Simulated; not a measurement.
# Ag4Lu, PBEsol: a self-consistent calculation at fixed positions

Program: an electronic-structure code (development build), plane waves with its own PAW datasets. The cell is strained, with displaced atoms. It was generated, and needn't be a real material.

## Input

Lengths are in Å, energies in eV and positions fractional. Keys for the starting density, mixing and convergence are left out.

```yaml
crystal:
  lattice:
    - [0.004662, -0.026253, 4.274327]
    - [3.421104, -3.390708, 2.161958]
    - [3.433034, 3.4073, -2.154479]
  atoms:
    - { symbol: Ag, position: [0.396786, 0.804199, 0.614047] }
    - { symbol: Ag, position: [0.162558, 0.399068, 0.825352] }
    - { symbol: Ag, position: [0.596746, 0.191287, 0.357467] }
    - { symbol: Ag, position: [0.790639, 0.584869, 0.200221] }
    - { symbol: Lu, position: [0.988302, 0.996395, 0.971321] }
kpoints:
  mp_grid: { grid: [5, 4, 4], shift: [0.5, 0.0, 0.0] }
magnetization:
  spin_polarized: false
scf:
  occupations: { method: fermi_dirac }
  lower_state_search: "off"
hamiltonian:
  pseudopotentials: { kind: paw }
  xc: pbesol
basis:
  ecutwfc: 420
```

## Result

- Free energy: -44701.1542 eV per cell, -8940.2308 eV per atom (its zero depends on the PAW datasets)
- Energy extrapolated to zero smearing: -44701.1180 eV per cell
- Valence electrons: 101
- k-points at the start of the run: 42
- Spin: not polarised

Electrons near each atom are the smooth valence density's integral over a sphere (radii in Å: Ag 1.40, Lu 1.40). The spheres may overlap, only waves up to 11 Å⁻¹ are summed, and the values aren't ionic charges.

| Atom | Electrons |
|---|---|
| Ag 1 | 18.04 |
| Ag 2 | 18.10 |
| Ag 3 | 18.07 |
| Ag 4 | 18.05 |
| Lu 5 | 22.86 |

Long-wave Fourier components of the smooth valence density, as its integral over the cell times exp(-iG·r), in electrons:

| h k l | d, Å | Re | Im |
|---|---|---|---|
| 0 0 1 | 4.829 | 10.8 | 0.80 |
| 0 1 0 | 4.805 | 5.46 | -0.71 |
| 1 1 -1 | 3.635 | -1.05 | 1.26 |
| 1 1 0 | 3.630 | 3.19 | -2.60 |
| 1 0 -1 | 3.623 | 3.21 | -6.76 |
| 1 0 0 | 3.594 | 6.80 | 2.55 |
| 0 1 1 | 3.427 | -1.94 | 0.95 |
| 0 1 -1 | 3.386 | 7.47 | -6.74 |
| 1 0 -2 | 2.494 | 8.80 | -12.5 |
| 1 2 0 | 2.493 | 57.3 | 8.11 |
| 1 1 -2 | 2.490 | 54.5 | 0.47 |
| 1 1 1 | 2.486 | 7.79 | 3.40 |
| 1 2 -1 | 2.486 | 6.88 | 2.39 |
| 1 -1 -1 | 2.475 | 56.2 | -0.02 |

This state isn't known to be the ground state.
